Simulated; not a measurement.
# La2S2Ge2Ag2, BLYP: a self-consistent calculation at fixed positions

Program: an electronic-structure code (development build), plane waves with its own PAW datasets. The cell is a known structure type with other elements put in, at an estimated volume. It was generated, and needn't be a real material.

## Input

Lengths are in Å, energies in eV and positions fractional. Keys for the starting density, mixing and convergence are left out.

```yaml
crystal:
  lattice:
    - [4.244894, 0.0, 0.0]
    - [0.0, 4.244894, 0.0]
    - [0.0, 0.0, 9.459422]
  atoms:
    - { symbol: La, position: [0.25, 0.25, 0.13612] }
    - { symbol: La, position: [0.75, 0.75, 0.86388] }
    - { symbol: S, position: [0.25, 0.25, 0.69432] }
    - { symbol: S, position: [0.75, 0.75, 0.30568] }
    - { symbol: Ge, position: [0.75, 0.25, 0.0] }
    - { symbol: Ge, position: [0.25, 0.75, 0.0] }
    - { symbol: Ag, position: [0.75, 0.25, 0.5] }
    - { symbol: Ag, position: [0.25, 0.75, 0.5] }
kpoints:
  mp_grid: { grid: [4, 4, 2], shift: [0.0, 0.0, 0.5] }
magnetization:
  spin_polarized: false
scf:
  occupations: { method: gaussian, width: 0.2808 }
  lower_state_search: "off"
hamiltonian:
  pseudopotentials: { kind: paw }
  xc: blyp
basis:
  ecutwfc: 420
```

## Result

- Free energy: -38169.4737 eV per cell, -4771.1842 eV per atom (its zero depends on the PAW datasets)
- Energy extrapolated to zero smearing: -38169.4238 eV per cell
- Valence electrons: 100
- k-points at the start of the run: 6
- Spin: not polarised

Electrons near each atom are the smooth valence density's integral over a sphere (radii in Å: La 1.40, S 1.32, Ge 1.40, Ag 1.40). The spheres may overlap, only waves up to 11 Å⁻¹ are summed, and the values aren't ionic charges.

| Atom | Electrons |
|---|---|
| La 1 | 8.83 |
| La 2 | 8.83 |
| S 3 | 5.20 |
| S 4 | 5.20 |
| Ge 5 | 13.80 |
| Ge 6 | 13.80 |
| Ag 7 | 17.95 |
| Ag 8 | 17.95 |

Long-wave Fourier components of the smooth valence density, as its integral over the cell times exp(-iG·r), in electrons:

| h k l | d, Å | Re | Im |
|---|---|---|---|
| 0 0 1 | 9.459 | -0.43 | 0.00 |
| 0 0 2 | 4.730 | 47.1 | 0.00 |
| 0 1 1 | 3.873 | -1.67 | 0.00 |
| 0 1 -1 | 3.873 | 1.67 | 0.00 |
| 1 0 1 | 3.873 | -1.67 | 0.00 |
| 1 0 -1 | 3.873 | 1.67 | 0.00 |
| 0 1 2 | 3.159 | -12.5 | 0.00 |
| 0 1 -2 | 3.159 | 12.5 | 0.00 |
| 1 0 2 | 3.159 | -12.5 | 0.00 |
| 1 0 -2 | 3.159 | 12.5 | 0.00 |
| 0 0 3 | 3.153 | -8.50 | 0.00 |
| 1 1 0 | 3.002 | 31.5 | 0.00 |
| 1 -1 0 | 3.002 | -31.5 | 0.00 |
| 1 1 1 | 2.861 | -8.76 | 0.00 |

This state isn't known to be the ground state.
